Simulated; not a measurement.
# Sb2Te2I2, a composed functional: a self-consistent calculation at fixed positions

Program: an electronic-structure code (development build), plane waves with its own PAW datasets. The cell is strained, with displaced atoms. It was generated, and needn't be a real material.

## Input

Lengths are in Å, energies in eV and positions fractional. Keys for the starting density, mixing and convergence are left out.

```yaml
crystal:
  lattice:
    - [7.624925, 0.00322, -0.001248]
    - [0.413978, 6.012811, 3.961824]
    - [-1.187788, -1.022033, 3.958623]
  atoms:
    - { symbol: Sb, position: [0.768242, 0.471765, 0.643062] }
    - { symbol: Sb, position: [0.257185, 0.491552, 0.387217] }
    - { symbol: Te, position: [0.076636, 0.248869, 0.927691] }
    - { symbol: Te, position: [0.953808, 0.738956, 0.045778] }
    - { symbol: I, position: [0.655499, 0.17466, 0.230958] }
    - { symbol: I, position: [0.348491, 0.764969, 0.829317] }
kpoints:
  mp_grid: { grid: [3, 3, 5], shift: [0.5, 0.0, 0.5] }
magnetization:
  spin_polarized: false
scf:
  occupations: { method: fermi_dirac }
  lower_state_search: "off"
hamiltonian:
  pseudopotentials: { kind: paw }
  xc: { exchange: r2scan, correlation: pbe }
basis:
  ecutwfc: 500
```

## Result

- Free energy: -42041.6176 eV per cell, -7006.9363 eV per atom (its zero depends on the PAW datasets)
- Energy extrapolated to zero smearing: -42041.6169 eV per cell
- Valence electrons: 96
- k-points at the start of the run: 23
- Spin: not polarised

Electrons near each atom are the smooth valence density's integral over a sphere (radii in Å: Sb 1.40, Te 1.40, I 1.40). The spheres may overlap, only waves up to 11 Å⁻¹ are summed, and the values aren't ionic charges.

| Atom | Electrons |
|---|---|
| Sb 1 | 12.95 |
| Sb 2 | 12.97 |
| Te 3 | 14.19 |
| Te 4 | 14.13 |
| I 5 | 15.06 |
| I 6 | 15.10 |

Long-wave Fourier components of the smooth valence density, as its integral over the cell times exp(-iG·r), in electrons:

| h k l | d, Å | Re | Im |
|---|---|---|---|
| 1 0 0 | 7.236 | 9.94 | -2.35 |
| 0 1 0 | 6.812 | -18.6 | -1.47 |
| 1 1 0 | 5.387 | 7.51 | 3.82 |
| 1 -1 0 | 4.621 | -18.2 | 4.31 |
| 1 0 -1 | 3.960 | 7.84 | -6.88 |
| 0 1 1 | 3.959 | 2.77 | 1.22 |
| 0 0 1 | 3.867 | 13.8 | 1.71 |
| 1 -1 -1 | 3.866 | 1.38 | -1.85 |
| 2 0 0 | 3.618 | -12.6 | 0.39 |
| 2 1 0 | 3.418 | -17.6 | -2.25 |
| 0 2 0 | 3.406 | -19.5 | -4.22 |
| 1 2 0 | 3.280 | -0.99 | 7.26 |
| 2 0 -1 | 3.180 | 37.9 | -0.41 |
| 1 1 1 | 3.180 | 31.7 | -1.05 |

This state isn't known to be the ground state.
